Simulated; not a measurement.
# Lu2Zn2, a composed functional: a self-consistent calculation at fixed positions

Program: an electronic-structure code (development build), plane waves with its own PAW datasets. The cell is strained, with displaced atoms. It was generated, and needn't be a real material.

## Input

Lengths are in Å, energies in eV and positions fractional. Keys for the starting density, mixing and convergence are left out.

```yaml
crystal:
  lattice:
    - [7.05167, 0.026227, -0.022272]
    - [0.013113, 3.500038, -0.001213]
    - [-0.011136, -0.001213, 3.495532]
  atoms:
    - { symbol: Lu, position: [0.009641, 0.098858, 0.931352] }
    - { symbol: Lu, position: [0.482474, 0.955319, 0.007586] }
    - { symbol: Zn, position: [0.225441, 0.477863, 0.508633] }
    - { symbol: Zn, position: [0.745962, 0.453388, 0.479126] }
kpoints:
  mp_grid: { grid: [2, 3, 3], shift: [0, 0, 0] }
magnetization:
  spin_polarized: false
scf:
  occupations: { method: fermi_dirac }
hamiltonian:
  pseudopotentials: { kind: paw }
  xc: { exchange: pbesol, correlation: pbesol, exx: { coeff: 0.311 } }
basis:
  ecutwfc: 420
```

## Result

The hybrid ran on the mesh above. Its free energy and density were then corrected to a 3×5×5 mesh, by adding the change that a PBEsol run showed between the two meshes.

- Free energy: -35890.2566 eV per cell, -8972.5642 eV per atom (its zero depends on the PAW datasets)
- Valence electrons: 74
- k-points at the start of the run: 10
- Spin: not polarised

Electrons near each atom are the smooth valence density's integral over a sphere (radii in Å: Lu 1.40, Zn 1.40). The spheres may overlap, only waves up to 11 Å⁻¹ are summed, and the values aren't ionic charges.

| Atom | Electrons |
|---|---|
| Lu 1 | 22.90 |
| Lu 2 | 22.74 |
| Zn 3 | 11.42 |
| Zn 4 | 11.25 |

Long-wave Fourier components of the smooth valence density, as its integral over the cell times exp(-iG·r), in electrons:

| h k l | d, Å | Re | Im |
|---|---|---|---|
| 1 0 0 | 7.051 | 1.56 | -3.79 |
| 2 0 0 | 3.526 | 18.7 | -1.48 |
| 0 1 0 | 3.500 | 15.0 | -9.67 |
| 0 0 1 | 3.495 | 17.1 | 6.20 |
| 1 1 0 | 3.144 | -2.39 | -17.8 |
| 1 0 -1 | 3.140 | -4.63 | -11.2 |
| 1 -1 0 | 3.126 | -4.84 | 12.6 |
| 1 0 1 | 3.124 | -0.67 | 5.32 |
| 2 1 0 | 2.493 | 38.4 | 2.85 |
| 2 0 -1 | 2.490 | 42.0 | -1.86 |
| 2 -1 0 | 2.475 | 43.0 | 5.80 |
| 2 0 1 | 2.474 | 43.8 | 10.4 |
| 0 1 -1 | 2.474 | 36.4 | -5.53 |
| 0 1 1 | 2.472 | 43.7 | 4.37 |

This state isn't known to be the ground state.
